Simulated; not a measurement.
# KRh2Ge2, r2SCAN: a self-consistent calculation at fixed positions

Program: an electronic-structure code (development build), plane waves with its own PAW datasets. The cell is a known structure type with other elements put in, then strained and with its atoms displaced. It was generated, and needn't be a real material.

## Input

Lengths are in Å, energies in eV and positions fractional. Keys for the starting density, mixing and convergence are left out.

```yaml
crystal:
  lattice:
    - [-0.005761, 4.236176, 0.058759]
    - [4.220805, -0.005761, 0.016985]
    - [2.086862, 2.043738, -5.155491]
  atoms:
    - { symbol: K, position: [0.992076, 0.019009, 0.987624] }
    - { symbol: Rh, position: [0.714637, 0.259662, 0.521693] }
    - { symbol: Rh, position: [0.272046, 0.745746, 0.490359] }
    - { symbol: Ge, position: [0.349045, 0.330512, 0.274665] }
    - { symbol: Ge, position: [0.617555, 0.624359, 0.749744] }
kpoints:
  mp_grid: { grid: [5, 5, 4], shift: [0.5, 0.5, 0.5] }
magnetization:
  spin_polarized: false
scf:
  occupations: { method: methfessel_paxton, width: 0.0223 }
  lower_state_search: "off"
hamiltonian:
  pseudopotentials: { kind: paw }
  xc: r2scan
basis:
  ecutwfc: 500
```

## Result

- Free energy: -22980.7626 eV per cell, -4596.1525 eV per atom (its zero depends on the PAW datasets)
- Energy extrapolated to zero smearing: -22980.7626 eV per cell
- Valence electrons: 71
- k-points at the start of the run: 50
- Spin: not polarised

Electrons near each atom are the smooth valence density's integral over a sphere (radii in Å: K 1.40, Rh 1.40, Ge 1.40). The spheres may overlap, only waves up to 11 Å⁻¹ are summed, and the values aren't ionic charges.

| Atom | Electrons |
|---|---|
| K 1 | 7.96 |
| Rh 2 | 16.45 |
| Rh 3 | 16.47 |
| Ge 4 | 13.35 |
| Ge 5 | 13.32 |

Long-wave Fourier components of the smooth valence density, as its integral over the cell times exp(-iG·r), in electrons:

| h k l | d, Å | Re | Im |
|---|---|---|---|
| 0 0 1 | 5.192 | -23.5 | 1.79 |
| 1 0 0 | 3.960 | -13.1 | -1.42 |
| 0 1 0 | 3.921 | -8.12 | -2.58 |
| 0 1 1 | 3.899 | -6.59 | -1.53 |
| 1 0 1 | 3.884 | -7.00 | 0.36 |
| 1 -1 0 | 2.994 | 3.36 | -1.12 |
| 1 1 1 | 2.985 | 2.50 | 3.59 |
| 1 0 -1 | 2.717 | 24.2 | 2.93 |
| 0 1 -1 | 2.687 | 18.2 | 2.40 |
| 0 1 2 | 2.666 | 12.9 | 0.44 |
| 1 0 2 | 2.644 | 18.5 | 0.22 |
| 1 1 0 | 2.616 | 19.7 | -0.70 |
| 1 -1 -1 | 2.609 | 22.1 | 2.15 |
| 0 0 2 | 2.596 | 5.15 | 1.96 |

This state isn't known to be the ground state.
